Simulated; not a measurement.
# BaP2Zn2, PBE: a self-consistent calculation at fixed positions

Program: an electronic-structure code (development build), plane waves with its own PAW datasets. The cell is strained, with displaced atoms. It was generated, and needn't be a real material.

## Input

Lengths are in Å, energies in eV and positions fractional. Keys for the starting density, mixing and convergence are left out.

```yaml
crystal:
  lattice:
    - [-0.028741, 3.982694, -0.064553]
    - [3.971523, -0.028741, -0.002021]
    - [1.974717, 2.083211, -6.690552]
  atoms:
    - { symbol: Ba, position: [0.985143, 0.013535, 0.996141] }
    - { symbol: P, position: [0.368024, 0.329119, 0.287019] }
    - { symbol: P, position: [0.620485, 0.632765, 0.738315] }
    - { symbol: Zn, position: [0.719827, 0.241558, 0.503794] }
    - { symbol: Zn, position: [0.242423, 0.739636, 0.500534] }
kpoints:
  mp_grid: { grid: [5, 5, 3], shift: [0.0, 0.5, 0.5] }
magnetization:
  spin_polarized: false
scf:
  occupations: { method: fermi_dirac }
  lower_state_search: "off"
hamiltonian:
  pseudopotentials: { kind: paw }
  xc: pbe
basis:
  ecutwfc: 420
```

## Result

- Free energy: -14102.2687 eV per cell, -2820.4537 eV per atom (its zero depends on the PAW datasets)
- Energy extrapolated to zero smearing: -14102.2668 eV per cell
- Valence electrons: 44
- k-points at the start of the run: 38
- Spin: not polarised

Electrons near each atom are the smooth valence density's integral over a sphere (radii in Å: Ba 1.40, P 1.39, Zn 1.40). The spheres may overlap, only waves up to 11 Å⁻¹ are summed, and the values aren't ionic charges.

| Atom | Electrons |
|---|---|
| Ba 1 | 7.38 |
| P 2 | 4.62 |
| P 3 | 4.58 |
| Zn 4 | 11.38 |
| Zn 5 | 11.38 |

Long-wave Fourier components of the smooth valence density, as its integral over the cell times exp(-iG·r), in electrons:

| h k l | d, Å | Re | Im |
|---|---|---|---|
| 0 0 1 | 6.655 | -15.5 | 0.61 |
| 1 0 1 | 3.848 | 2.70 | 0.86 |
| 0 1 1 | 3.807 | 1.18 | -0.46 |
| 0 1 0 | 3.804 | 1.55 | -0.82 |
| 1 0 0 | 3.781 | -0.39 | 0.16 |
| 0 0 2 | 3.327 | 17.5 | 0.42 |
| 1 0 2 | 3.011 | 5.79 | 0.00 |
| 0 1 2 | 2.961 | 5.68 | -0.25 |
| 0 1 -1 | 2.957 | 6.30 | 0.26 |
| 1 0 -1 | 2.917 | 7.27 | 0.72 |
| 1 -1 0 | 2.832 | -10.1 | -0.71 |
| 1 1 1 | 2.791 | -9.93 | -2.31 |
| 1 -1 1 | 2.627 | 17.3 | 1.35 |
| 1 1 2 | 2.596 | 17.5 | 2.45 |

This state isn't known to be the ground state.
